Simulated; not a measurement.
# Cl4Mn2, PBE: a self-consistent calculation at fixed positions

Program: an electronic-structure code (development build), plane waves with its own PAW datasets. The cell is a known structure type with other elements put in, then strained and with its atoms displaced. It was generated, and needn't be a real material.

## Input

Lengths are in Å, energies in eV and positions fractional. Keys for the starting density, mixing and convergence are left out.

```yaml
crystal:
  lattice:
    - [0.06397, -0.001464, 5.457718]
    - [5.31904, -0.023306, 0.06427]
    - [2.605763, 5.156327, -2.698098]
  atoms:
    - { symbol: Cl, position: [0.132413, 0.09651, 0.234508] }
    - { symbol: Cl, position: [0.879845, 0.898013, 0.78226] }
    - { symbol: Cl, position: [0.38651, 0.339161, 0.758771] }
    - { symbol: Cl, position: [0.620889, 0.668408, 0.22187] }
    - { symbol: Mn, position: [0.239493, 0.996974, 0.013644] }
    - { symbol: Mn, position: [0.758156, 0.993263, 0.008886] }
kpoints:
  mp_grid: { grid: [4, 4, 4], shift: [0.0, 0.0, 0.0] }
magnetization:
  spin_polarized: false
scf:
  occupations: { method: fermi_dirac }
  lower_state_search: "off"
hamiltonian:
  pseudopotentials: { kind: paw }
  xc: pbe
basis:
  ecutwfc: 420
```

## Result

- Free energy: -12117.6256 eV per cell, -2019.6043 eV per atom (its zero depends on the PAW datasets)
- Energy extrapolated to zero smearing: -12117.5025 eV per cell
- Valence electrons: 58
- k-points at the start of the run: 36
- Spin: not polarised

Electrons near each atom are the smooth valence density's integral over a sphere (radii in Å: Cl 1.28, Mn 1.40). The spheres may overlap, only waves up to 11 Å⁻¹ are summed, and the values aren't ionic charges.

| Atom | Electrons |
|---|---|
| Cl 1 | 6.51 |
| Cl 2 | 6.46 |
| Cl 3 | 6.28 |
| Cl 4 | 6.38 |
| Mn 5 | 15.29 |
| Mn 6 | 15.32 |

Long-wave Fourier components of the smooth valence density, as the integral over the cell of the density times exp(-iG·r), in electrons:

| h k l | d, Å | Re | Im |
|---|---|---|---|
| 0 0 1 | 5.167 | 28.8 | -1.81 |
| 1 0 -1 | 4.826 | 2.50 | 0.96 |
| 1 0 0 | 4.824 | 1.05 | -0.11 |
| 0 1 0 | 4.745 | 28.4 | 1.05 |
| 0 1 1 | 4.712 | 28.8 | -0.54 |
| 1 1 0 | 3.854 | 0.71 | 0.13 |
| 1 -1 -1 | 3.764 | 3.23 | 0.16 |
| 1 1 -1 | 3.099 | 15.5 | -0.36 |
| 1 1 1 | 3.080 | -13.3 | 0.40 |
| 1 -1 0 | 3.051 | 15.3 | -0.42 |
| 1 -1 -2 | 3.034 | -11.1 | 0.78 |
| 1 0 -2 | 2.913 | 2.55 | -0.45 |
| 1 0 1 | 2.912 | 0.79 | 0.43 |
| 0 1 -1 | 2.902 | 18.8 | 2.96 |

This state isn't known to be the ground state. Spin polarisation was switched off, and a magnetic state may lie much lower.
